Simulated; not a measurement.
# Nd2Rh3Co, r2SCAN: a self-consistent calculation at fixed positions

Program: an electronic-structure code (development build), plane waves with its own PAW datasets. The cell is a crystal's, with a point defect. It was generated, and needn't be a real material.

## Input

Lengths are in Å, energies in eV and positions fractional. Keys for the starting density, mixing and convergence are left out.

```yaml
crystal:
  lattice:
    - [0.044298, 3.683377, 3.777286]
    - [3.952512, -0.157646, 3.97923]
    - [3.783851, 3.71666, 0.011014]
  atoms:
    - { symbol: Nd, position: [0.015416, 0.996857, 0.988536] }
    - { symbol: Nd, position: [0.258912, 0.235663, 0.260735] }
    - { symbol: Rh, position: [0.623244, 0.647772, 0.609968] }
    - { symbol: Rh, position: [0.153394, 0.63093, 0.617233] }
    - { symbol: Rh, position: [0.617869, 0.643856, 0.119404] }
    - { symbol: Co, position: [0.637373, 0.130996, 0.641398] }
kpoints:
  mp_grid: { grid: [4, 4, 4], shift: [0.0, 0.5, 0.0] }
magnetization:
  spin_polarized: false
scf:
  occupations: { method: fermi_dirac }
  lower_state_search: standard
hamiltonian:
  pseudopotentials: { kind: paw }
  xc: r2scan
basis:
  ecutwfc: 500
```

## Result

- Free energy: -39064.7037 eV per cell, -6510.7839 eV per atom (its zero depends on the PAW datasets)
- Energy extrapolated to zero smearing: -39064.3327 eV per cell
- Valence electrons: 96
- k-points at the start of the run: 32
- Spin: not polarised

Electrons near each atom are the smooth valence density's integral over a sphere (radii in Å: Nd 1.40, Rh 1.40, Co 1.39). The spheres may overlap, only waves up to 11 Å⁻¹ are summed, and the values aren't ionic charges.

| Atom | Electrons |
|---|---|
| Nd 1 | 11.61 |
| Nd 2 | 11.60 |
| Rh 3 | 16.33 |
| Rh 4 | 16.34 |
| Rh 5 | 16.31 |
| Co 6 | 16.53 |

Long-wave Fourier components of the smooth valence density, as its integral over the cell times exp(-iG·r), in electrons:

| h k l | d, Å | Re | Im |
|---|---|---|---|
| 0 1 0 | 4.627 | -5.56 | 11.8 |
| 1 1 1 | 4.379 | -13.7 | -6.35 |
| 0 0 1 | 4.367 | -11.1 | 11.2 |
| 1 0 0 | 4.317 | -12.6 | 8.34 |
| 1 1 0 | 3.865 | 1.71 | 0.11 |
| 0 1 1 | 3.840 | 2.53 | 1.76 |
| 1 0 1 | 3.774 | -0.51 | -0.38 |
| 1 2 1 | 2.801 | 9.93 | 1.74 |
| 0 1 -1 | 2.768 | 9.19 | -1.85 |
| 1 -1 0 | 2.734 | 8.99 | 3.50 |
| 1 0 -1 | 2.654 | 13.2 | 0.71 |
| 1 1 2 | 2.651 | 12.3 | -5.56 |
| 2 1 1 | 2.637 | 13.0 | -0.92 |
| 1 2 0 | 2.400 | 20.1 | 15.5 |

This state isn't known to be the ground state.
